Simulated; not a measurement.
# Tl2Mn3Br2O5, r2SCAN: a self-consistent calculation at fixed positions

Program: an electronic-structure code (development build), plane waves with its own PAW datasets. The cell is a slab in vacuum. It was generated, and needn't be a real material.

## Input

Lengths are in Å, energies in eV and positions fractional. Keys for the starting density, mixing and convergence are left out.

```yaml
crystal:
  lattice:
    - [3.88798, 0.0, 0.0]
    - [-0.009193, -3.845123, 0.0]
    - [0.0, 0.0, 21.770213]
  atoms:
    - { symbol: Tl, position: [0.986499, 0.978083, 0.38839] }
    - { symbol: Tl, position: [0.47177, 0.460463, 0.040983] }
    - { symbol: Mn, position: [0.506229, 0.474047, 0.471852] }
    - { symbol: Mn, position: [0.478176, 0.484675, 0.303727] }
    - { symbol: Mn, position: [0.959934, 0.955994, 0.12601] }
    - { symbol: Br, position: [0.97325, 0.970266, 0.254661] }
    - { symbol: Br, position: [0.494295, 0.485994, 0.169139] }
    - { symbol: O, position: [0.002797, 0.989782, 0.470726] }
    - { symbol: O, position: [0.472917, 0.991259, 0.379577] }
    - { symbol: O, position: [0.982697, 0.46796, 0.377819] }
    - { symbol: O, position: [0.972454, 0.447394, 0.050011] }
    - { symbol: O, position: [0.457558, 0.959127, 0.049392] }
kpoints:
  mp_grid: { grid: [5, 5, 1], shift: [0.0, 0.0, 0.0] }
magnetization:
  spin_polarized: false
scf:
  occupations: { method: fermi_dirac }
  lower_state_search: "off"
hamiltonian:
  pseudopotentials: { kind: paw }
  xc: r2scan
basis:
  ecutwfc: 500
```

## Result

- Free energy: -43031.7310 eV per cell, -3585.9776 eV per atom (its zero depends on the PAW datasets)
- Energy extrapolated to zero smearing: -43031.4834 eV per cell
- Valence electrons: 115
- k-points at the start of the run: 13
- Spin: not polarised

Electrons near each atom are the smooth valence density's integral over a sphere (radii in Å: Tl 1.40, Mn 1.40, Br 1.40, O 0.95). The spheres may overlap, only waves up to 11 Å⁻¹ are summed, and the values aren't ionic charges.

| Atom | Electrons |
|---|---|
| Tl 1 | 12.80 |
| Tl 2 | 12.12 |
| Mn 3 | 13.55 |
| Mn 4 | 13.76 |
| Mn 5 | 13.81 |
| Br 6 | 6.14 |
| Br 7 | 6.18 |
| O 8 | 5.72 |
| O 9 | 5.78 |
| O 10 | 5.80 |
| O 11 | 5.77 |
| O 12 | 5.80 |

Long-wave Fourier components of the smooth valence density, as its integral over the cell times exp(-iG·r), in electrons:

| h k l | d, Å | Re | Im |
|---|---|---|---|
| 0 0 1 | 21.770 | -6.53 | -64.6 |
| 0 0 2 | 10.885 | 20.5 | 7.42 |
| 0 0 3 | 7.257 | 7.76 | -41.8 |
| 0 0 4 | 5.443 | -5.16 | -11.1 |
| 0 0 5 | 4.354 | -10.0 | -13.7 |
| 1 0 0 | 3.888 | -6.33 | 0.74 |
| 0 1 0 | 3.845 | -6.19 | -1.04 |
| 1 0 1 | 3.827 | 2.57 | 0.01 |
| 1 0 -1 | 3.827 | 0.67 | -0.14 |
| 0 1 1 | 3.787 | 2.57 | 1.53 |
| 0 1 -1 | 3.787 | 0.56 | 1.00 |
| 1 0 2 | 3.661 | -2.36 | -5.47 |
| 1 0 -2 | 3.661 | -6.81 | 4.31 |
| 0 0 6 | 3.628 | 5.48 | 1.69 |

This state isn't known to be the ground state.
